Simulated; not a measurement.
# Sr3As3Na3, a composed functional: a self-consistent calculation at fixed positions

Program: an electronic-structure code (development build), plane waves with its own PAW datasets. The cell matches entry 8104016 of the Crystallography Open Database, at 0.983 times its volume per atom.

## Input

Lengths are in Å, energies in eV and positions fractional. Keys for the starting density, mixing and convergence are left out.

```yaml
crystal:
  lattice:
    - [3.892779, 6.742488, 0.0]
    - [-3.892779, 6.742488, 0.0]
    - [0.0, 0.0, 4.559559]
  atoms:
    - { symbol: Sr, position: [0.58365, 0.41635, 0.5] }
    - { symbol: Sr, position: [0.41635, 0.0, 0.5] }
    - { symbol: Sr, position: [0.0, 0.58365, 0.5] }
    - { symbol: As, position: [0.0, 0.0, 0.5] }
    - { symbol: As, position: [0.33333, 0.33334, 0.0] }
    - { symbol: As, position: [0.66667, 0.66666, 0.0] }
    - { symbol: Na, position: [0.24098, 0.75902, 0.0] }
    - { symbol: Na, position: [0.75902, 0.0, 0.0] }
    - { symbol: Na, position: [0.0, 0.24098, 0.0] }
kpoints:
  mp_grid: { grid: [2, 2, 2], shift: [0, 0, 0] }
magnetization:
  spin_polarized: false
scf:
  occupations: { method: fermi_dirac }
hamiltonian:
  pseudopotentials: { kind: paw }
  xc:
    exchange: pbe
    correlation: pbe
    exx: { coeff: 0.142, omega: 0.208 }
basis:
  ecutwfc: 420
```

## Result

The hybrid ran on the mesh above. Its free energy and density were then corrected to a 3×3×4 mesh, by adding the change that a PBE run showed between the two meshes.

- Free energy: -29675.1719 eV per cell, -3297.2413 eV per atom (its zero depends on the PAW datasets)
- Valence electrons: 102
- k-points at the start of the run: 4
- Spin: not polarised

Electrons near each atom are the smooth valence density's integral over a sphere (radii in Å: Sr 1.40, As 1.40, Na 1.40). The spheres may overlap, only waves up to 11 Å⁻¹ are summed, and the values aren't ionic charges.

| Atom | Electrons |
|---|---|
| Sr 1 | 8.02 |
| Sr 2 | 8.02 |
| Sr 3 | 8.02 |
| As 4 | 14.07 |
| As 5 | 14.07 |
| As 6 | 14.07 |
| Na 7 | 8.38 |
| Na 8 | 8.38 |
| Na 9 | 8.38 |

Long-wave Fourier components of the smooth valence density, as its integral over the cell times exp(-iG·r), in electrons:

| h k l | d, Å | Re | Im |
|---|---|---|---|
| 0 1 0 | 6.742 | 3.21 | 0.00 |
| 1 1 0 | 6.742 | 3.21 | 0.00 |
| 1 0 0 | 6.742 | 3.21 | 0.00 |
| 0 0 1 | 4.560 | 15.5 | 0.00 |
| 1 2 0 | 3.893 | 21.8 | 2.55 |
| 1 -1 0 | 3.893 | 21.8 | 2.55 |
| 2 1 0 | 3.893 | 21.8 | -2.55 |
| 0 1 1 | 3.777 | -11.0 | 0.00 |
| 0 1 -1 | 3.777 | -11.0 | 0.00 |
| 1 1 1 | 3.777 | -11.0 | 0.00 |
| 1 1 -1 | 3.777 | -11.0 | 0.00 |
| 1 0 1 | 3.777 | -11.0 | 0.00 |
| 1 0 -1 | 3.777 | -11.0 | 0.00 |
| 0 2 0 | 3.371 | 3.59 | 0.00 |

This state isn't known to be the ground state.
